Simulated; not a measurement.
# NaO2, a composed functional: a self-consistent calculation at fixed positions

Program: an electronic-structure code (development build), plane waves with its own PAW datasets. The system is an isolated atom, molecule or cluster in a periodic box.

## Input

Lengths are in Å, energies in eV and positions fractional. Keys for the starting density, mixing and convergence are left out.

```yaml
crystal:
  lattice:
    - [14.850334, 0.0, 0.0]
    - [0.0, 14.850334, 0.0]
    - [0.0, 0.0, 14.850334]
  atoms:
    - { symbol: Na, position: [0.5, 0.5, 0.5] }
    - { symbol: O, position: [0.5, 0.5, 0.632332753] }
    - { symbol: O, position: [0.5, 0.5, 0.367667247] }
kpoints:
  mp_grid: { grid: [1, 1, 1], shift: [0, 0, 0] }
magnetization:
  spin_polarized: false
scf:
  occupations: { method: gaussian, width: 0.0431 }
hamiltonian:
  pseudopotentials: { kind: paw }
  xc:
    exchange: pbe
    correlation: pbe
    exx: [{ coeff: 0.226, omega: 1.194 }, { coeff: 0.089 }]
total_charge: 1
basis:
  ecutwfc: 420
```

## Result

- Free energy: -2598.4320 eV per cell, -866.1440 eV per atom (its zero depends on the PAW datasets)
- Valence electrons: 20
- k-points at the start of the run: 1
- Spin: not polarised

Electrons near each atom are the smooth valence density's integral over a sphere (radii in Å: Na 1.40, O 0.95). The spheres may overlap, only waves up to 11 Å⁻¹ are summed, and the values aren't ionic charges.

| Atom | Electrons |
|---|---|
| Na 1 | 8.70 |
| O 2 | 5.03 |
| O 3 | 5.03 |

Long-wave Fourier components of the smooth valence density, as its integral over the cell times exp(-iG·r), in electrons:

| h k l | d, Å | Re | Im |
|---|---|---|---|
| 0 0 1 | 14.850 | -15.9 | 0.00 |
| 0 1 0 | 14.850 | -19.8 | 0.00 |
| 1 0 0 | 14.850 | -19.8 | 0.00 |
| 0 1 1 | 10.501 | 15.8 | 0.00 |
| 0 1 -1 | 10.501 | 15.8 | 0.00 |
| 1 0 1 | 10.501 | 15.8 | 0.00 |
| 1 0 -1 | 10.501 | 15.8 | 0.00 |
| 1 1 0 | 10.501 | 19.5 | 0.00 |
| 1 -1 0 | 10.501 | 19.5 | 0.00 |
| 1 1 1 | 8.574 | -15.6 | 0.00 |
| 1 1 -1 | 8.574 | -15.6 | 0.00 |
| 1 -1 1 | 8.574 | -15.6 | 0.00 |
| 1 -1 -1 | 8.574 | -15.6 | 0.00 |
| 0 0 2 | 7.425 | 6.89 | 0.00 |

This state isn't known to be the ground state.
